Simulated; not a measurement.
# TlC4F5, PBE: a self-consistent calculation at fixed positions

Program: an electronic-structure code (development build), plane waves with its own PAW datasets. The cell is a crystal's, with a point defect. It was generated, and needn't be a real material.

## Input

Lengths are in Å, energies in eV and positions fractional. Keys for the starting density, mixing and convergence are left out.

```yaml
crystal:
  lattice:
    - [5.040682, -0.004373, 0.073479]
    - [-1.725205, 5.516569, 0.072588]
    - [-2.067023, -2.251491, 5.55139]
  atoms:
    - { symbol: Tl, position: [0.000631, 0.989129, 0.99176] }
    - { symbol: C, position: [0.221133, 0.131313, 0.820165] }
    - { symbol: C, position: [0.789149, 0.882875, 0.202122] }
    - { symbol: F, position: [0.368172, 0.014018, 0.741142] }
    - { symbol: F, position: [0.603153, 0.998603, 0.251613] }
    - { symbol: C, position: [0.174747, 0.308832, 0.720682] }
    - { symbol: C, position: [0.822072, 0.679715, 0.234658] }
    - { symbol: F, position: [0.353026, 0.411773, 0.634059] }
    - { symbol: F, position: [0.667131, 0.588597, 0.388958] }
    - { symbol: F, position: [0.009534, 0.449484, 0.76278] }
kpoints:
  mp_grid: { grid: [4, 4, 3], shift: [0.0, 0.5, 0.0] }
magnetization:
  spin_polarized: false
scf:
  occupations: { method: fermi_dirac }
  lower_state_search: "off"
hamiltonian:
  pseudopotentials: { kind: paw }
  xc: pbe
basis:
  ecutwfc: 420
```

## Result

- Free energy: -16478.5164 eV per cell, -1647.8516 eV per atom (its zero depends on the PAW datasets)
- Energy extrapolated to zero smearing: -16478.5164 eV per cell
- Valence electrons: 64
- k-points at the start of the run: 24
- Spin: not polarised

Electrons near each atom are the smooth valence density's integral over a sphere (radii in Å: Tl 1.40, C 1.06, F 0.96). The spheres may overlap, only waves up to 11 Å⁻¹ are summed, and the values aren't ionic charges.

| Atom | Electrons |
|---|---|
| Tl 1 | 11.61 |
| C 2 | 5.19 |
| C 3 | 4.84 |
| F 4 | 6.92 |
| F 5 | 6.81 |
| C 6 | 5.51 |
| C 7 | 4.26 |
| F 8 | 6.91 |
| F 9 | 6.69 |
| F 10 | 6.80 |

Long-wave Fourier components of the smooth valence density, as its integral over the cell times exp(-iG·r), in electrons:

| h k l | d, Å | Re | Im |
|---|---|---|---|
| 0 0 1 | 5.620 | 3.31 | 7.03 |
| 0 1 0 | 5.151 | 7.77 | -1.82 |
| 0 1 -1 | 4.734 | 1.02 | 6.50 |
| 1 0 -1 | 4.460 | -11.3 | -6.63 |
| 1 0 0 | 4.384 | 3.53 | -0.51 |
| 1 -1 0 | 4.298 | 14.7 | -0.57 |
| 1 -1 -1 | 3.601 | 0.59 | 2.92 |
| 0 1 1 | 3.260 | 28.6 | -4.91 |
| 1 -1 1 | 3.254 | 2.86 | -3.10 |
| 1 1 -1 | 3.181 | 0.98 | 5.06 |
| 1 0 -2 | 2.990 | 12.9 | -0.06 |
| 0 1 -2 | 2.950 | 3.49 | 2.85 |
| 1 0 1 | 2.922 | 33.0 | 4.98 |
| 1 1 0 | 2.825 | -12.5 | -1.35 |

This state isn't known to be the ground state.
